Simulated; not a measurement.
# V4Si4Nd2, PBE: a self-consistent calculation at fixed positions

Program: an electronic-structure code (development build), plane waves with its own PAW datasets. The cell is a known structure type with other elements put in, at an estimated volume. It was generated, and needn't be a real material.

## Input

Lengths are in Å, energies in eV and positions fractional. Keys for the starting density, mixing and convergence are left out.

```yaml
crystal:
  lattice:
    - [2.05659696, 6.16978987, -5.14022202]
    - [4.11319291, 0.0, 0.0]
    - [-2.05659696, 2.05659595, 5.14022202]
  atoms:
    - { symbol: V, position: [0.125, 0.25, 0.625], spin: 2.0 }
    - { symbol: V, position: [0.625, 0.25, 0.125], spin: 2.0 }
    - { symbol: V, position: [0.375, 0.75, 0.875], spin: 2.0 }
    - { symbol: V, position: [0.875, 0.75, 0.375], spin: 2.0 }
    - { symbol: Si, position: [0.3135, 0.373, 0.0595], spin: 0.0 }
    - { symbol: Si, position: [0.8135, 0.373, 0.5595], spin: 0.0 }
    - { symbol: Si, position: [0.1865, 0.627, 0.4405], spin: 0.0 }
    - { symbol: Si, position: [0.6865, 0.627, 0.9405], spin: 0.0 }
    - { symbol: Nd, position: [0.0, 0.0, 0.0], spin: 3.0 }
    - { symbol: Nd, position: [0.5, 0.0, 0.5], spin: 3.0 }
kpoints:
  mp_grid: { grid: [3, 5, 4], shift: [0.5, 0.0, 0.5] }
magnetization:
  spin_polarized: true
scf:
  occupations: { method: fermi_dirac }
hamiltonian:
  pseudopotentials: { kind: paw }
  xc: pbe
basis:
  ecutwfc: 420
```

## Result

- Free energy: -28859.2575 eV per cell, -2885.9257 eV per atom (its zero depends on the PAW datasets)
- Energy extrapolated to zero smearing: -28859.0538 eV per cell
- Valence electrons: 96
- k-points at the start of the run: 30
- Spin: collinear
- Total spin moment of the cell: about 6.4 μB

Electrons near each atom are the smooth valence density's integral over a sphere (radii in Å: V 1.40, Si 1.40, Nd 1.40). The spheres may overlap, only waves up to 11 Å⁻¹ are summed, and the values aren't ionic charges. The spin moments are the program's own, from other spheres that don't overlap.

| Atom | Electrons | Spin moment, μB |
|---|---|---|
| V 1 | 12.42 | -0.07 |
| V 2 | 12.42 | -0.07 |
| V 3 | 12.42 | -0.07 |
| V 4 | 12.42 | -0.07 |
| Si 5 | 3.76 | -0.01 |
| Si 6 | 3.76 | -0.01 |
| Si 7 | 3.76 | -0.01 |
| Si 8 | 3.76 | -0.01 |
| Nd 9 | 11.56 | 3.17 |
| Nd 10 | 11.56 | 3.17 |

Long-wave Fourier components of the smooth valence density, as its integral over the cell times exp(-iG·r), in electrons:

| h k l | d, Å | Re | Im |
|---|---|---|---|
| 1 0 -1 | 5.140 | -23.4 | 0.00 |
| 2 0 0 | 3.819 | 11.7 | 0.00 |
| 0 1 0 | 3.819 | 11.7 | 0.00 |
| 1 1 -1 | 3.819 | 11.7 | 0.00 |
| 1 0 1 | 3.819 | 11.7 | 0.00 |
| 1 -1 1 | 2.909 | -16.0 | 0.00 |
| 2 1 0 | 2.909 | -16.0 | 0.00 |
| 3 0 -1 | 2.633 | 13.1 | 0.00 |
| 1 -1 -1 | 2.633 | 13.1 | 0.00 |
| 2 1 -2 | 2.633 | 13.1 | 0.00 |
| 0 0 2 | 2.633 | 13.1 | 0.00 |
| 2 0 -2 | 2.570 | 37.1 | 0.00 |
| 2 -1 0 | 2.531 | 39.0 | 0.00 |
| 3 1 -1 | 2.531 | 39.0 | 0.00 |

This state isn't known to be the ground state. An open f shell has many self-consistent states, and a run often ends in a higher one.
